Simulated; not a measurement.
# O4Ag2IEr, a composed functional: a self-consistent calculation at fixed positions

Program: an electronic-structure code (development build), plane waves with its own PAW datasets. The cell is a known structure type with other elements put in, then strained and with its atoms displaced. It was generated, and needn't be a real material.

## Input

Lengths are in Å, energies in eV and positions fractional. Keys for the starting density, mixing and convergence are left out.

```yaml
crystal:
  lattice:
    - [3.760665, 0.017978, -0.015332]
    - [0.017978, 3.711586, -0.106617]
    - [-0.037659, -0.261882, 8.949156]
  atoms:
    - { symbol: O, position: [0.000407, 0.507628, 0.144215] }
    - { symbol: O, position: [0.497628, 0.010229, 0.138953] }
    - { symbol: O, position: [0.978662, 0.484259, 0.859891] }
    - { symbol: O, position: [0.507173, 0.004525, 0.85872] }
    - { symbol: Ag, position: [0.490502, 0.485014, 0.253385] }
    - { symbol: Ag, position: [0.510906, 0.488105, 0.737051] }
    - { symbol: I, position: [0.983496, 0.001582, 0.499965] }
    - { symbol: Er, position: [0.994517, 0.024109, 0.998295] }
kpoints:
  mp_grid: { grid: [5, 5, 2], shift: [0.5, 0.5, 0.5] }
magnetization:
  spin_polarized: false
scf:
  occupations: { method: fermi_dirac }
  lower_state_search: "off"
hamiltonian:
  pseudopotentials: { kind: paw }
  xc:
    exchange: { pbe: { weight: 1.0, kappa: 0.991, mu: 0.1814 } }
    correlation: pbe
basis:
  ecutwfc: 420
```

## Result

- Free energy: -36900.3553 eV per cell, -4612.5444 eV per atom (its zero depends on the PAW datasets)
- Energy extrapolated to zero smearing: -36900.0674 eV per cell
- Valence electrons: 101
- k-points at the start of the run: 25
- Spin: not polarised

Electrons near each atom are the smooth valence density's integral over a sphere (radii in Å: O 0.95, Ag 1.40, I 1.40, Er 1.40). The spheres may overlap, only waves up to 11 Å⁻¹ are summed, and the values aren't ionic charges.

| Atom | Electrons |
|---|---|
| O 1 | 5.60 |
| O 2 | 5.61 |
| O 3 | 5.59 |
| O 4 | 5.58 |
| Ag 5 | 18.18 |
| Ag 6 | 18.06 |
| I 7 | 14.99 |
| Er 8 | 20.32 |

Long-wave Fourier components of the smooth valence density, as its integral over the cell times exp(-iG·r), in electrons:

| h k l | d, Å | Re | Im |
|---|---|---|---|
| 0 0 1 | 8.938 | 17.7 | 0.14 |
| 0 0 2 | 4.469 | -4.23 | -1.43 |
| 1 0 0 | 3.760 | -0.32 | 2.74 |
| 0 1 0 | 3.707 | -0.35 | -5.70 |
| 0 1 -1 | 3.496 | 5.67 | -2.92 |
| 1 0 -1 | 3.476 | 8.35 | -0.24 |
| 1 0 1 | 3.456 | 3.36 | -0.15 |
| 0 1 1 | 3.356 | 5.98 | -2.24 |
| 0 0 3 | 2.979 | -7.42 | 0.93 |
| 0 1 -2 | 2.938 | 48.2 | -1.82 |
| 1 0 -2 | 2.889 | 48.4 | -0.53 |
| 1 0 2 | 2.866 | 46.8 | 3.06 |
| 0 1 2 | 2.775 | 47.0 | 1.57 |
| 1 1 0 | 2.652 | 28.6 | 0.88 |

This state isn't known to be the ground state.
